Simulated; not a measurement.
# Ba2Gd2Ca2Se6, PBE: a self-consistent calculation at fixed positions

Program: an electronic-structure code (development build), plane waves with its own PAW datasets. The cell is a known structure type with other elements put in, then strained and with its atoms displaced. It was generated, and needn't be a real material.

## Input

Lengths are in Å, energies in eV and positions fractional. Keys for the starting density, mixing and convergence are left out.

```yaml
crystal:
  lattice:
    - [4.399183, 0.030906, 0.063323]
    - [2.148277, -7.315719, 0.035903]
    - [-0.161478, 0.006514, -10.948437]
  atoms:
    - { symbol: Ba, position: [0.771719, 0.478101, 0.75246] }
    - { symbol: Ba, position: [0.289715, 0.483413, 0.25381] }
    - { symbol: Gd, position: [0.977747, 0.020324, 0.998259] }
    - { symbol: Gd, position: [0.005791, 0.99941, 0.496529] }
    - { symbol: Ca, position: [0.480137, 0.059396, 0.75365] }
    - { symbol: Ca, position: [0.55659, 0.940548, 0.246533] }
    - { symbol: Se, position: [0.355002, 0.280592, 0.923501] }
    - { symbol: Se, position: [0.62352, 0.723808, 0.444863] }
    - { symbol: Se, position: [0.635757, 0.732341, 0.061768] }
    - { symbol: Se, position: [0.36719, 0.278963, 0.553289] }
    - { symbol: Se, position: [0.071019, 0.861641, 0.745411] }
    - { symbol: Se, position: [0.907338, 0.152899, 0.244124] }
kpoints:
  mp_grid: { grid: [4, 3, 2], shift: [0.5, 0.5, 0.5] }
magnetization:
  spin_polarized: false
scf:
  occupations: { method: fermi_dirac }
  lower_state_search: "off"
hamiltonian:
  pseudopotentials: { kind: paw }
  xc: pbe
basis:
  ecutwfc: 420
```

## Result

- Free energy: -67017.8957 eV per cell, -5584.8246 eV per atom (its zero depends on the PAW datasets)
- Energy extrapolated to zero smearing: -67016.9840 eV per cell
- Valence electrons: 172
- k-points at the start of the run: 12
- Spin: not polarised

Electrons near each atom are the smooth valence density's integral over a sphere (radii in Å: Ba 1.40, Gd 1.40, Ca 1.40, Se 1.40). The spheres may overlap, only waves up to 11 Å⁻¹ are summed, and the values aren't ionic charges.

| Atom | Electrons |
|---|---|
| Ba 1 | 7.34 |
| Ba 2 | 7.33 |
| Gd 3 | 15.87 |
| Gd 4 | 15.86 |
| Ca 5 | 8.85 |
| Ca 6 | 8.81 |
| Se 7 | 15.19 |
| Se 8 | 15.06 |
| Se 9 | 15.09 |
| Se 10 | 15.06 |
| Se 11 | 15.21 |
| Se 12 | 15.25 |

Long-wave Fourier components of the smooth valence density, as its integral over the cell times exp(-iG·r), in electrons:

| h k l | d, Å | Re | Im |
|---|---|---|---|
| 0 0 1 | 10.945 | -0.68 | 0.96 |
| 0 1 0 | 7.331 | 41.0 | -4.47 |
| 0 1 -1 | 6.095 | -3.97 | -2.21 |
| 0 1 1 | 6.087 | 6.18 | -1.81 |
| 0 0 2 | 5.473 | 12.0 | 1.60 |
| 0 1 -2 | 4.388 | -1.18 | 3.82 |
| 0 1 2 | 4.382 | 5.96 | 0.69 |
| 1 0 0 | 4.228 | -0.10 | 3.64 |
| 1 1 0 | 4.196 | 4.35 | 1.73 |
| 1 0 -1 | 3.981 | -18.6 | 1.23 |
| 1 1 -1 | 3.955 | 15.1 | 1.72 |
| 1 0 1 | 3.908 | 21.9 | 5.48 |
| 1 1 1 | 3.881 | -18.0 | -1.38 |
| 0 2 0 | 3.665 | -10.1 | 2.10 |

This state isn't known to be the ground state.
